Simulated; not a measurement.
# Ga8Mn6N, a composed functional: a self-consistent calculation at fixed positions

Program: an electronic-structure code (development build), plane waves with its own PAW datasets. The system is an isolated atom, molecule or cluster in a periodic box.

## Input

Lengths are in Å, energies in eV and positions fractional. Keys for the starting density, mixing and convergence are left out.

```yaml
crystal:
  lattice:
    - [13.302625, 0.0, 0.0]
    - [0.0, 12.076699, 0.0]
    - [0.0, 0.0, 13.243938]
  atoms:
    - { symbol: Ga, position: [0.321569735, 0.321741228, 0.551431525] }
    - { symbol: Mn, position: [0.412520849, 0.500659612, 0.615432321], spin: 4.5 }
    - { symbol: Mn, position: [0.517031815, 0.341104064, 0.518347431], spin: 4.5 }
    - { symbol: Mn, position: [0.384028917, 0.474204629, 0.425134293], spin: 4.5 }
    - { symbol: "N", position: [0.506603232, 0.506751887, 0.50524415] }
    - { symbol: Ga, position: [0.551335992, 0.371205812, 0.721456653] }
    - { symbol: Mn, position: [0.619636662, 0.52675328, 0.579069852], spin: 4.5 }
    - { symbol: Ga, position: [0.277314505, 0.640919025, 0.517850318] }
    - { symbol: Mn, position: [0.491801755, 0.663329649, 0.486205593], spin: 4.5 }
    - { symbol: Ga, position: [0.517300427, 0.694534832, 0.690450299] }
    - { symbol: Ga, position: [0.485674724, 0.305465168, 0.305275026] }
    - { symbol: Mn, position: [0.590559629, 0.502787749, 0.379238092], spin: 4.5 }
    - { symbol: Ga, position: [0.722685495, 0.368205517, 0.477797228] }
    - { symbol: Ga, position: [0.452364497, 0.636049588, 0.278543347] }
    - { symbol: Ga, position: [0.694149509, 0.690120612, 0.448645299] }
kpoints:
  mp_grid: { grid: [1, 1, 1], shift: [0.0, 0.0, 0.0] }
magnetization:
  spin_polarized: true
scf:
  occupations: { method: fermi_dirac }
hamiltonian:
  pseudopotentials: { kind: paw }
  xc: { exchange: pbe, correlation: none }
total_charge: 1
basis:
  ecutwfc: 420
```

## Result

- Free energy: -53515.7452 eV per cell, -3567.7163 eV per atom (its zero depends on the PAW datasets)
- Energy extrapolated to zero smearing: -53515.6082 eV per cell
- Valence electrons: 198
- k-points at the start of the run: 1
- Spin: collinear
- Total spin moment of the cell: about 20.1 μB

Electrons near each atom are the smooth valence density's integral over a sphere (radii in Å: Ga 1.40, Mn 1.40, N 1.02). The spheres may overlap, only waves up to 11 Å⁻¹ are summed, and the values aren't ionic charges. The spin moments are the program's own, from other spheres that don't overlap.

| Atom | Electrons | Spin moment, μB |
|---|---|---|
| Ga 1 | 11.73 | -0.09 |
| Mn 2 | 14.49 | 2.89 |
| Mn 3 | 14.34 | 3.11 |
| Mn 4 | 14.39 | 3.02 |
| N 5 | 5.26 | -0.18 |
| Ga 6 | 11.62 | -0.09 |
| Mn 7 | 14.66 | 2.61 |
| Ga 8 | 11.60 | -0.07 |
| Mn 9 | 14.43 | 2.93 |
| Ga 10 | 11.59 | -0.07 |
| Ga 11 | 11.55 | -0.10 |
| Mn 12 | 14.29 | 3.15 |
| Ga 13 | 11.65 | -0.09 |
| Ga 14 | 11.59 | -0.09 |
| Ga 15 | 11.61 | -0.06 |

Long-wave Fourier components of the smooth valence density, as its integral over the cell times exp(-iG·r), in electrons:

| h k l | d, Å | Re | Im |
|---|---|---|---|
| 1 0 0 | 13.303 | -144 | 2.49 |
| 0 0 1 | 13.244 | -144 | 0.11 |
| 0 1 0 | 12.077 | -130 | 2.03 |
| 1 0 1 | 9.386 | 97.4 | -2.23 |
| 1 0 -1 | 9.386 | 94.2 | -1.05 |
| 1 1 0 | 8.942 | 94.8 | -1.78 |
| 1 -1 0 | 8.942 | 95.8 | -1.07 |
| 0 1 1 | 8.924 | 98.3 | -2.61 |
| 0 1 -1 | 8.924 | 95.3 | -1.17 |
| 1 1 1 | 7.411 | -63.7 | 1.89 |
| 1 1 -1 | 7.411 | -65.1 | 0.15 |
| 1 -1 1 | 7.411 | -70.4 | 1.19 |
| 1 -1 -1 | 7.411 | -67.3 | -0.29 |
| 2 0 0 | 6.651 | 50.0 | -1.43 |

This state isn't known to be the ground state.
